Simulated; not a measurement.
# Rb3K3F5, PBE: a self-consistent calculation at fixed positions

Program: an electronic-structure code (development build), plane waves with its own PAW datasets. The system is an isolated atom, molecule or cluster in a periodic box.

## Input

Lengths are in Å, energies in eV and positions fractional. Keys for the starting density, mixing and convergence are left out.

```yaml
crystal:
  lattice:
    - [12.345644, 0.0, 0.0]
    - [0.0, 14.622339, 0.0]
    - [0.0, 0.0, 14.851374]
  atoms:
    - { symbol: Rb, position: [0.55245094, 0.428698163, 0.552346567] }
    - { symbol: K, position: [0.669083455, 0.599269041, 0.709952082] }
    - { symbol: K, position: [0.330916545, 0.296375254, 0.665356029] }
    - { symbol: Rb, position: [0.557218, 0.720607099, 0.512735484] }
    - { symbol: F, position: [0.38678316, 0.279392901, 0.514044096] }
    - { symbol: F, position: [0.335590073, 0.459021178, 0.646681142] }
    - { symbol: K, position: [0.435545863, 0.55126567, 0.35185598] }
    - { symbol: F, position: [0.379322328, 0.573769119, 0.504598119] }
    - { symbol: F, position: [0.512931872, 0.302444905, 0.712188327] }
    - { symbol: F, position: [0.667477374, 0.439046367, 0.724915834] }
    - { symbol: Rb, position: [0.647962822, 0.392079234, 0.275084166] }
kpoints:
  mp_grid: { grid: [1, 1, 1], shift: [0.0, 0.0, 0.0] }
magnetization:
  spin_polarized: false
scf:
  occupations: { method: methfessel_paxton, width: 0.092 }
  lower_state_search: "off"
hamiltonian:
  pseudopotentials: { kind: paw }
  xc: pbe
total_charge: -1
basis:
  ecutwfc: 420
```

## Result

- Free energy: -18460.1146 eV per cell, -1678.1922 eV per atom (its zero depends on the PAW datasets)
- Energy extrapolated to zero smearing: -18460.1166 eV per cell
- Valence electrons: 90
- k-points at the start of the run: 1
- Spin: not polarised

Electrons near each atom are the smooth valence density's integral over a sphere (radii in Å: Rb 1.40, K 1.40, F 0.96). The spheres may overlap, only waves up to 11 Å⁻¹ are summed, and the values aren't ionic charges.

| Atom | Electrons |
|---|---|
| Rb 1 | 7.43 |
| K 2 | 7.86 |
| K 3 | 7.95 |
| Rb 4 | 7.43 |
| F 5 | 6.63 |
| F 6 | 6.61 |
| K 7 | 7.86 |
| F 8 | 6.62 |
| F 9 | 6.61 |
| F 10 | 6.62 |
| Rb 11 | 7.43 |

Long-wave Fourier components of the smooth valence density, as its integral over the cell times exp(-iG·r), in electrons:

| h k l | d, Å | Re | Im |
|---|---|---|---|
| 0 0 1 | 14.851 | -51.3 | 24.8 |
| 0 1 0 | 14.622 | -57.4 | -16.7 |
| 1 0 0 | 12.346 | -62.0 | -0.16 |
| 0 1 1 | 10.420 | 42.1 | -8.80 |
| 0 1 -1 | 10.420 | 19.2 | 17.7 |
| 1 0 1 | 9.494 | 38.8 | -3.77 |
| 1 0 -1 | 9.494 | 37.1 | 23.5 |
| 1 1 0 | 9.433 | 29.5 | 7.15 |
| 1 -1 0 | 9.433 | 47.0 | -13.5 |
| 1 1 1 | 7.963 | -21.4 | -14.6 |
| 1 1 -1 | 7.963 | -7.59 | -0.74 |
| 1 -1 1 | 7.963 | -17.6 | 13.9 |
| 1 -1 -1 | 7.963 | -42.6 | -22.2 |
| 0 0 2 | 7.426 | -7.52 | -20.4 |

This state isn't known to be the ground state.
